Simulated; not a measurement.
# Be2Cu2, PBE: a self-consistent calculation at fixed positions

Program: an electronic-structure code (development build), plane waves with its own PAW datasets. The cell is strained, with displaced atoms. It was generated, and needn't be a real material.

## Input

Lengths are in Å, energies in eV and positions fractional. Keys for the starting density, mixing and convergence are left out.

```yaml
crystal:
  lattice:
    - [2.774714, 0.181316, -2.766549]
    - [0.090167, 2.8086, -0.091149]
    - [2.800404, -0.000982, 2.792239]
  atoms:
    - { symbol: Be, position: [0.005878, 0.987865, 0.005819] }
    - { symbol: Be, position: [0.493046, 0.995169, 0.500404] }
    - { symbol: Cu, position: [0.011197, 0.504005, 0.503884] }
    - { symbol: Cu, position: [0.508457, 0.503749, 0.992536] }
kpoints:
  mp_grid: { grid: [5, 6, 5], shift: [0.0, 0.5, 0.0] }
magnetization:
  spin_polarized: false
scf:
  occupations: { method: fermi_dirac }
  lower_state_search: "off"
hamiltonian:
  pseudopotentials: { kind: paw }
  xc: pbe
basis:
  ecutwfc: 420
```

## Result

- Free energy: -13436.0262 eV per cell, -3359.0065 eV per atom (its zero depends on the PAW datasets)
- Energy extrapolated to zero smearing: -13436.0103 eV per cell
- Valence electrons: 42
- k-points at the start of the run: 75
- Spin: not polarised

Electrons near each atom are the smooth valence density's integral over a sphere (radii in Å: Be 1.31, Cu 1.40). The spheres may overlap, only waves up to 11 Å⁻¹ are summed, and the values aren't ionic charges.

| Atom | Electrons |
|---|---|
| Be 1 | 1.95 |
| Be 2 | 1.95 |
| Cu 3 | 18.69 |
| Cu 4 | 18.68 |

Long-wave Fourier components of the smooth valence density, as the integral over the cell of the density times exp(-iG·r), in electrons:

| h k l | d, Å | Re | Im |
|---|---|---|---|
| 0 0 1 | 3.955 | -0.01 | 1.12 |
| 1 0 0 | 3.906 | -0.02 | -0.36 |
| 0 1 0 | 2.800 | -27.2 | 0.75 |
| 1 0 1 | 2.783 | -27.1 | 1.41 |
| 1 0 -1 | 2.775 | -27.0 | 2.08 |
| 1 1 0 | 2.381 | 0.02 | 0.23 |
| 0 1 -1 | 2.286 | 0.03 | 0.89 |
| 0 1 1 | 2.284 | -0.01 | -0.90 |
| 1 -1 0 | 2.183 | 0.01 | 0.17 |
| 1 1 1 | 2.041 | 23.0 | -1.71 |
| 1 1 -1 | 2.039 | 22.9 | -2.22 |
| 0 0 2 | 1.977 | 22.4 | 0.50 |
| 2 0 0 | 1.953 | 22.0 | -2.73 |
| 1 -1 1 | 1.913 | 21.7 | -0.57 |

This state isn't known to be the ground state.
